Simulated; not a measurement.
# BiAg, a composed functional: a self-consistent calculation at fixed positions

Program: an electronic-structure code (development build), plane waves with its own PAW datasets. The system is an isolated atom, molecule or cluster in a periodic box.

## Input

Lengths are in Å, energies in eV and positions fractional. Keys for the starting density, mixing and convergence are left out.

```yaml
crystal:
  lattice:
    - [13.3436, 0.0, 0.0]
    - [0.0, 13.3436, 0.0]
    - [0.0, 0.0, 13.3436]
  atoms:
    - { symbol: Bi, position: [0.5, 0.5, 0.398657305], spin: 1.0 }
    - { symbol: Ag, position: [0.5, 0.5, 0.601342695], spin: 1.0 }
kpoints:
  mp_grid: { grid: [1, 1, 1], shift: [0.0, 0.0, 0.0] }
magnetization:
  spin_polarized: true
scf:
  occupations: { method: fermi_dirac }
hamiltonian:
  pseudopotentials: { kind: paw }
  xc: { exchange: { b88: 0.55, rpbe: 0.45 }, correlation: lyp }
basis:
  ecutwfc: 420
```

## Result

- Free energy: -20011.1552 eV per cell, -10005.5776 eV per atom (its zero depends on the PAW datasets)
- Energy extrapolated to zero smearing: -20011.1471 eV per cell
- Valence electrons: 34
- k-points at the start of the run: 1
- Spin: collinear
- Total spin moment of the cell: about 2.0 μB

Electrons near each atom are the smooth valence density's integral over a sphere (radii in Å: Bi 1.40, Ag 1.40). The spheres may overlap, only waves up to 11 Å⁻¹ are summed, and the values aren't ionic charges. The spin moments are the program's own, from other spheres that don't overlap.

| Atom | Electrons | Spin moment, μB |
|---|---|---|
| Bi 1 | 12.70 | 0.54 |
| Ag 2 | 17.91 | 0.03 |

Long-wave Fourier components of the smooth valence density, as its integral over the cell times exp(-iG·r), in electrons:

| h k l | d, Å | Re | Im |
|---|---|---|---|
| 0 0 1 | 13.344 | -26.6 | 2.42 |
| 0 1 0 | 13.344 | -32.9 | 0.00 |
| 1 0 0 | 13.344 | -32.9 | 0.00 |
| 0 1 1 | 9.435 | 25.8 | -2.49 |
| 0 1 -1 | 9.435 | 25.8 | 2.49 |
| 1 0 1 | 9.435 | 25.8 | -2.49 |
| 1 0 -1 | 9.435 | 25.8 | 2.49 |
| 1 1 0 | 9.435 | 31.9 | 0.00 |
| 1 -1 0 | 9.435 | 31.9 | 0.00 |
| 1 1 1 | 7.704 | -25.0 | 2.55 |
| 1 1 -1 | 7.704 | -25.0 | -2.55 |
| 1 -1 1 | 7.704 | -25.0 | 2.55 |
| 1 -1 -1 | 7.704 | -25.0 | -2.55 |
| 0 0 2 | 6.672 | 9.02 | -4.29 |

This state isn't known to be the ground state.
